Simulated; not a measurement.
# Al4Cu2Mg2, a composed functional: a self-consistent calculation at fixed positions

Program: an electronic-structure code (development build), plane waves with its own PAW datasets. The cell is strained, with displaced atoms. It was generated, and needn't be a real material.

## Input

Lengths are in Å, energies in eV and positions fractional. Keys for the starting density, mixing and convergence are left out.

```yaml
crystal:
  lattice:
    - [4.072791, 0.012877, -0.002113]
    - [2.021527, -4.616, 0.021978]
    - [0.003751, 0.035422, -7.054742]
  atoms:
    - { symbol: Al, position: [0.353126, 0.289881, 0.942711] }
    - { symbol: Al, position: [0.628142, 0.729549, 0.442695] }
    - { symbol: Al, position: [0.654144, 0.716378, 0.050506] }
    - { symbol: Al, position: [0.366237, 0.288307, 0.564132] }
    - { symbol: Cu, position: [0.774747, 0.456925, 0.748239] }
    - { symbol: Cu, position: [0.20442, 0.55683, 0.25688] }
    - { symbol: Mg, position: [0.075688, 0.870181, 0.757905] }
    - { symbol: Mg, position: [0.924074, 0.141082, 0.260932] }
kpoints:
  mp_grid: { grid: [5, 4, 3], shift: [0.0, 0.0, 0.0] }
magnetization:
  spin_polarized: false
scf:
  occupations: { method: tetrahedron }
  lower_state_search: "off"
hamiltonian:
  pseudopotentials: { kind: paw }
  xc: { exchange: r2scan, correlation: pbesol }
basis:
  ecutwfc: 500
```

## Result

- Free energy: -19299.3438 eV per cell, -2412.4180 eV per atom (its zero depends on the PAW datasets)
- Valence electrons: 70
- k-points at the start of the run: 31
- Spin: not polarised

Electrons near each atom are the smooth valence density's integral over a sphere (radii in Å: Al 1.40, Cu 1.40, Mg 1.40). The spheres may overlap, only waves up to 11 Å⁻¹ are summed, and the values aren't ionic charges.

| Atom | Electrons |
|---|---|
| Al 1 | 2.18 |
| Al 2 | 2.17 |
| Al 3 | 2.16 |
| Al 4 | 2.20 |
| Cu 5 | 18.86 |
| Cu 6 | 18.80 |
| Mg 7 | 8.90 |
| Mg 8 | 8.88 |

Long-wave Fourier components of the smooth valence density, as the integral over the cell of the density times exp(-iG·r), in electrons:

| h k l | d, Å | Re | Im |
|---|---|---|---|
| 0 0 1 | 7.054 | -1.09 | 0.21 |
| 0 1 0 | 4.622 | -22.3 | 1.04 |
| 0 1 -1 | 3.884 | 0.91 | 0.60 |
| 0 1 1 | 3.849 | 0.35 | 0.40 |
| 1 0 0 | 3.736 | 18.0 | 0.47 |
| 1 1 0 | 3.718 | 14.7 | -0.32 |
| 0 0 2 | 3.527 | -43.5 | 2.83 |
| 1 0 1 | 3.308 | -22.3 | -1.89 |
| 1 0 -1 | 3.295 | 21.9 | 2.09 |
| 1 1 -1 | 3.294 | -24.4 | -1.03 |
| 1 1 1 | 3.285 | 23.8 | 0.72 |
| 0 1 -2 | 2.818 | 18.0 | -1.04 |
| 0 1 2 | 2.791 | 17.3 | -0.57 |
| 1 0 2 | 2.571 | -16.5 | 1.25 |

This state isn't known to be the ground state.
